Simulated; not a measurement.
# O6Cr2, r2SCAN: a self-consistent calculation at fixed positions

Program: an electronic-structure code (development build), plane waves with its own PAW datasets. The cell is strained, with displaced atoms. It was generated, and needn't be a real material.

## Input

Lengths are in Å, energies in eV and positions fractional. Keys for the starting density, mixing and convergence are left out.

```yaml
crystal:
  lattice:
    - [2.37311889, 4.13328828, 0.03975904]
    - [2.34736794, -4.11887653, -0.01980759]
    - [-0.0239259, -0.03997793, -5.675993]
  atoms:
    - { symbol: O, position: [0.13036281, 0.45732545, 0.75848458] }
    - { symbol: O, position: [0.44409077, 0.16008655, 0.25461005] }
    - { symbol: Cr, position: [0.9046517, 0.08990103, 0.72577745], spin: 3.0 }
    - { symbol: Cr, position: [0.07385361, 0.90850483, 0.24715197], spin: 3.0 }
    - { symbol: O, position: [0.88183486, 0.88772804, 0.01220456] }
    - { symbol: O, position: [0.86907741, 0.8906129, 0.49448907] }
    - { symbol: O, position: [0.6553654, 0.17808398, 0.76905422] }
    - { symbol: O, position: [0.18949029, 0.67066713, 0.22545708] }
kpoints:
  mp_grid: { grid: [5, 5, 3], shift: [0.0, 0.5, 0.0] }
magnetization:
  spin_polarized: true
scf:
  occupations: { method: fermi_dirac }
hamiltonian:
  pseudopotentials: { kind: paw }
  xc: r2scan
basis:
  ecutwfc: 500
```

## Result

- Free energy: -10169.4244 eV per cell, -1271.1781 eV per atom (its zero depends on the PAW datasets)
- Energy extrapolated to zero smearing: -10169.4242 eV per cell
- Valence electrons: 64
- k-points at the start of the run: 38
- Spin: collinear, with every site's spin moment under 0.01 μB

Electrons near each atom are the smooth valence density's integral over a sphere (radii in Å: O 0.95, Cr 1.40). The spheres may overlap, only waves up to 11 Å⁻¹ are summed, and the values aren't ionic charges.

| Atom | Electrons |
|---|---|
| O 1 | 5.79 |
| O 2 | 5.76 |
| Cr 3 | 17.82 |
| Cr 4 | 18.04 |
| O 5 | 5.89 |
| O 6 | 6.00 |
| O 7 | 5.90 |
| O 8 | 5.86 |

Long-wave Fourier components of the smooth valence density, as the integral over the cell of the density times exp(-iG·r), in electrons:

| h k l | d, Å | Re | Im |
|---|---|---|---|
| 0 0 1 | 5.675 | 0.08 | -0.82 |
| 1 -1 0 | 4.126 | 6.30 | 0.91 |
| 1 0 0 | 4.108 | 23.4 | 2.44 |
| 0 1 0 | 4.087 | 23.4 | 0.90 |
| 1 -1 -1 | 3.360 | 23.1 | 1.21 |
| 1 0 -1 | 3.351 | 15.3 | -3.68 |
| 0 1 -1 | 3.317 | -17.9 | 4.37 |
| 0 1 1 | 3.316 | 14.7 | -2.15 |
| 1 -1 1 | 3.315 | -26.5 | -4.47 |
| 1 0 1 | 3.305 | -16.2 | 0.66 |
| 0 0 2 | 2.838 | -25.3 | -2.97 |
| 2 -1 0 | 2.383 | 5.87 | 13.3 |
| 1 -2 0 | 2.370 | 8.71 | -10.8 |
| 1 1 0 | 2.360 | 14.2 | 18.6 |

This state isn't known to be the ground state.
